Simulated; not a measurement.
# La3In3Au3, RPBE: a self-consistent calculation at fixed positions

Program: an electronic-structure code (development build), plane waves with its own PAW datasets. The cell is a known structure type with other elements put in, then strained and with its atoms displaced. It was generated, and needn't be a real material.

## Input

Lengths are in Å, energies in eV and positions fractional. Keys for the starting density, mixing and convergence are left out.

```yaml
crystal:
  lattice:
    - [4.006181, 6.885039, 0.10129]
    - [-3.717934, 6.71862, 0.00946]
    - [0.04634, 0.032266, 3.998909]
  atoms:
    - { symbol: La, position: [0.585418, 0.417999, 0.483652] }
    - { symbol: La, position: [0.444925, 0.984228, 0.520144] }
    - { symbol: La, position: [0.979062, 0.580156, 0.51684] }
    - { symbol: In, position: [0.249301, 0.740802, 0.007259] }
    - { symbol: In, position: [0.75213, 0.999972, 0.996419] }
    - { symbol: In, position: [0.003778, 0.229554, 0.971834] }
    - { symbol: Au, position: [0.328839, 0.321865, 0.012519] }
    - { symbol: Au, position: [0.687288, 0.64923, 0.975906] }
    - { symbol: Au, position: [0.97781, 0.011925, 0.46179] }
kpoints:
  mp_grid: { grid: [3, 3, 5], shift: [0.5, 0.5, 0.5] }
magnetization:
  spin_polarized: false
scf:
  occupations: { method: methfessel_paxton, width: 0.2653 }
  lower_state_search: "off"
hamiltonian:
  pseudopotentials: { kind: paw }
  xc: rpbe
basis:
  ecutwfc: 420
```

## Result

- Free energy: -75093.2605 eV per cell, -8343.6956 eV per atom (its zero depends on the PAW datasets)
- Energy extrapolated to zero smearing: -75093.2618 eV per cell
- Valence electrons: 129
- k-points at the start of the run: 23
- Spin: not polarised

Electrons near each atom are the smooth valence density's integral over a sphere (radii in Å: La 1.40, In 1.40, Au 1.40). The spheres may overlap, only waves up to 11 Å⁻¹ are summed, and the values aren't ionic charges.

| Atom | Electrons |
|---|---|
| La 1 | 8.30 |
| La 2 | 8.30 |
| La 3 | 8.33 |
| In 4 | 11.54 |
| In 5 | 11.66 |
| In 6 | 11.64 |
| Au 7 | 17.95 |
| Au 8 | 18.08 |
| Au 9 | 18.06 |

Long-wave Fourier components of the smooth valence density, as its integral over the cell times exp(-iG·r), in electrons:

| h k l | d, Å | Re | Im |
|---|---|---|---|
| 1 0 0 | 6.837 | 6.84 | 5.52 |
| 1 1 0 | 6.796 | 3.71 | 0.36 |
| 0 1 0 | 6.592 | 5.17 | -2.05 |
| 0 0 1 | 3.998 | 24.6 | -0.15 |
| 2 1 0 | 3.982 | 27.7 | -7.00 |
| 1 -1 0 | 3.859 | 26.5 | 7.99 |
| 1 2 0 | 3.837 | 25.7 | 9.60 |
| 1 0 1 | 3.494 | -13.9 | -4.58 |
| 1 1 1 | 3.469 | -9.42 | -5.54 |
| 0 1 -1 | 3.437 | -11.8 | 2.20 |
| 1 1 -1 | 3.423 | -17.6 | 5.15 |
| 2 0 0 | 3.418 | -1.43 | 5.11 |
| 1 0 -1 | 3.409 | -8.88 | -1.49 |
| 0 1 1 | 3.400 | -14.6 | -3.43 |

This state isn't known to be the ground state.
